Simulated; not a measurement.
# Sm2Cs2Se6Zn2, PBE: a self-consistent calculation at fixed positions

Program: an electronic-structure code (development build), plane waves with its own PAW datasets. The cell is strained, with displaced atoms. It was generated, and needn't be a real material.

## Input

Lengths are in Å, energies in eV and positions fractional. Keys for the starting density, mixing and convergence are left out.

```yaml
crystal:
  lattice:
    - [3.945966, 0.021727, 0.070369]
    - [1.932174, -7.714994, 0.180853]
    - [-0.186296, 0.205322, -10.641801]
  atoms:
    - { symbol: Sm, position: [0.972107, 0.008164, 0.984424] }
    - { symbol: Sm, position: [0.976929, 0.9999, 0.507063] }
    - { symbol: Cs, position: [0.767044, 0.504926, 0.765336] }
    - { symbol: Cs, position: [0.206974, 0.50642, 0.253041] }
    - { symbol: Se, position: [0.329032, 0.269824, 0.936151] }
    - { symbol: Se, position: [0.645567, 0.77619, 0.435639] }
    - { symbol: Se, position: [0.604219, 0.756766, 0.061496] }
    - { symbol: Se, position: [0.378507, 0.248348, 0.563234] }
    - { symbol: Se, position: [0.055966, 0.875139, 0.759522] }
    - { symbol: Se, position: [0.976977, 0.096692, 0.255647] }
    - { symbol: Zn, position: [0.43141, 0.088004, 0.74261] }
    - { symbol: Zn, position: [0.50432, 0.933976, 0.243801] }
kpoints:
  mp_grid: { grid: [5, 3, 2], shift: [0.0, 0.0, 0.5] }
magnetization:
  spin_polarized: false
scf:
  occupations: { method: fermi_dirac }
  lower_state_search: "off"
hamiltonian:
  pseudopotentials: { kind: paw }
  xc: pbe
basis:
  ecutwfc: 420
```

## Result

- Free energy: -67288.4378 eV per cell, -5607.3698 eV per atom (its zero depends on the PAW datasets)
- Energy extrapolated to zero smearing: -67287.6489 eV per cell
- Valence electrons: 170
- k-points at the start of the run: 15
- Spin: not polarised

Electrons near each atom are the smooth valence density's integral over a sphere (radii in Å: Sm 1.40, Cs 1.40, Se 1.40, Zn 1.40). The spheres may overlap, only waves up to 11 Å⁻¹ are summed, and the values aren't ionic charges.

| Atom | Electrons |
|---|---|
| Sm 1 | 13.79 |
| Sm 2 | 13.88 |
| Cs 3 | 6.73 |
| Cs 4 | 6.71 |
| Se 5 | 15.13 |
| Se 6 | 15.24 |
| Se 7 | 15.13 |
| Se 8 | 15.16 |
| Se 9 | 15.21 |
| Se 10 | 15.31 |
| Zn 11 | 11.45 |
| Zn 12 | 11.72 |

Long-wave Fourier components of the smooth valence density, as the integral over the cell of the density times exp(-iG·r), in electrons:

| h k l | d, Å | Re | Im |
|---|---|---|---|
| 0 0 1 | 10.631 | 0.96 | 2.18 |
| 0 1 0 | 7.721 | 57.7 | 0.40 |
| 0 1 -1 | 6.365 | -18.0 | 3.34 |
| 0 1 1 | 6.136 | 10.2 | -1.21 |
| 0 0 2 | 5.316 | 3.71 | 4.06 |
| 0 1 -2 | 4.459 | -2.56 | -1.71 |
| 0 1 2 | 4.302 | -4.67 | -0.97 |
| 0 2 0 | 3.861 | -4.05 | 5.57 |
| 1 0 0 | 3.832 | -3.84 | -4.76 |
| 1 1 0 | 3.811 | -14.2 | 0.72 |
| 0 2 -1 | 3.674 | 7.57 | 6.14 |
| 1 1 -1 | 3.638 | 20.9 | -6.64 |
| 1 0 -1 | 3.634 | -14.9 | -5.34 |
| 0 2 1 | 3.585 | -7.86 | -3.96 |

This state isn't known to be the ground state. Spin polarisation was switched off, and a magnetic state may lie much lower.
